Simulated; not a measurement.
# K4As4Fe2, PBE with spin-orbit coupling: a self-consistent calculation at fixed positions

Program: an electronic-structure code (development build), plane waves with its own PAW datasets. The cell is a known structure type with other elements put in, then strained and with its atoms displaced. It was generated, and needn't be a real material.

## Input

Lengths are in Å, energies in eV and positions fractional. Keys for the starting density, mixing and convergence are left out.

```yaml
crystal:
  lattice:
    - [6.575846, 0.124404, -0.098637]
    - [3.157361, -6.728288, -0.04312]
    - [0.085778, 0.005137, -5.657365]
  atoms:
    - { symbol: K, position: [0.416259, 0.175762, 0.730456] }
    - { symbol: K, position: [0.583779, 0.822367, 0.251153] }
    - { symbol: K, position: [0.808438, 0.409206, 0.753215] }
    - { symbol: K, position: [0.206674, 0.555675, 0.2669] }
    - { symbol: As, position: [0.299104, 0.778523, 0.728023] }
    - { symbol: As, position: [0.739767, 0.171466, 0.219533] }
    - { symbol: As, position: [0.071963, 0.222996, 0.271976] }
    - { symbol: As, position: [0.90033, 0.816064, 0.711432] }
    - { symbol: Fe, position: [0.039118, 0.960225, 0.950293] }
    - { symbol: Fe, position: [0.960028, 0.039314, 0.518779] }
kpoints:
  mp_grid: { grid: [3, 3, 3], shift: [0.0, 0.0, 0.0] }
magnetization:
  noncollinear: true
  spin_orbit: true
scf:
  occupations: { method: fermi_dirac }
hamiltonian:
  pseudopotentials: { kind: paw_fr }
  xc: pbe
basis:
  ecutwfc: 420
```

## Result

- Free energy: -34537.8540 eV per cell, -3453.7854 eV per atom (its zero depends on the PAW datasets)
- Energy extrapolated to zero smearing: -34537.6950 eV per cell
- Valence electrons: 128
- k-points at the start of the run: 14
- Spin: spinor wavefunctions, with every site's spin moment under 0.01 μB

Electrons near each atom are the smooth valence density's integral over a sphere (radii in Å: K 1.40, As 1.40, Fe 1.40). The spheres may overlap, only waves up to 11 Å⁻¹ are summed, and the values aren't ionic charges.

| Atom | Electrons |
|---|---|
| K 1 | 7.86 |
| K 2 | 7.86 |
| K 3 | 7.91 |
| K 4 | 7.89 |
| As 5 | 14.34 |
| As 6 | 14.31 |
| As 7 | 14.25 |
| As 8 | 14.50 |
| Fe 9 | 16.19 |
| Fe 10 | 16.31 |

Long-wave Fourier components of the smooth valence density, as its integral over the cell times exp(-iG·r), in electrons:

| h k l | d, Å | Re | Im |
|---|---|---|---|
| 0 1 0 | 6.787 | 38.9 | -0.99 |
| 1 0 0 | 6.004 | 38.2 | 2.47 |
| 1 1 0 | 5.827 | 35.4 | 1.18 |
| 0 0 1 | 5.655 | -6.52 | 6.02 |
| 0 1 -1 | 4.347 | 27.5 | -3.40 |
| 0 1 1 | 4.343 | -29.6 | 7.52 |
| 1 0 1 | 4.175 | 2.45 | -0.36 |
| 1 1 1 | 4.113 | -3.70 | 7.40 |
| 1 0 -1 | 4.061 | -9.19 | -4.40 |
| 1 1 -1 | 4.006 | 6.88 | -8.19 |
| 1 -1 0 | 3.795 | 9.69 | 11.2 |
| 1 2 0 | 3.662 | 13.9 | 5.92 |
| 0 2 0 | 3.393 | -12.4 | 0.62 |
| 2 1 0 | 3.285 | 15.6 | 0.84 |

A later search on this cell and these settings reached a state 64 meV per atom lower, so the state above isn't the ground state.
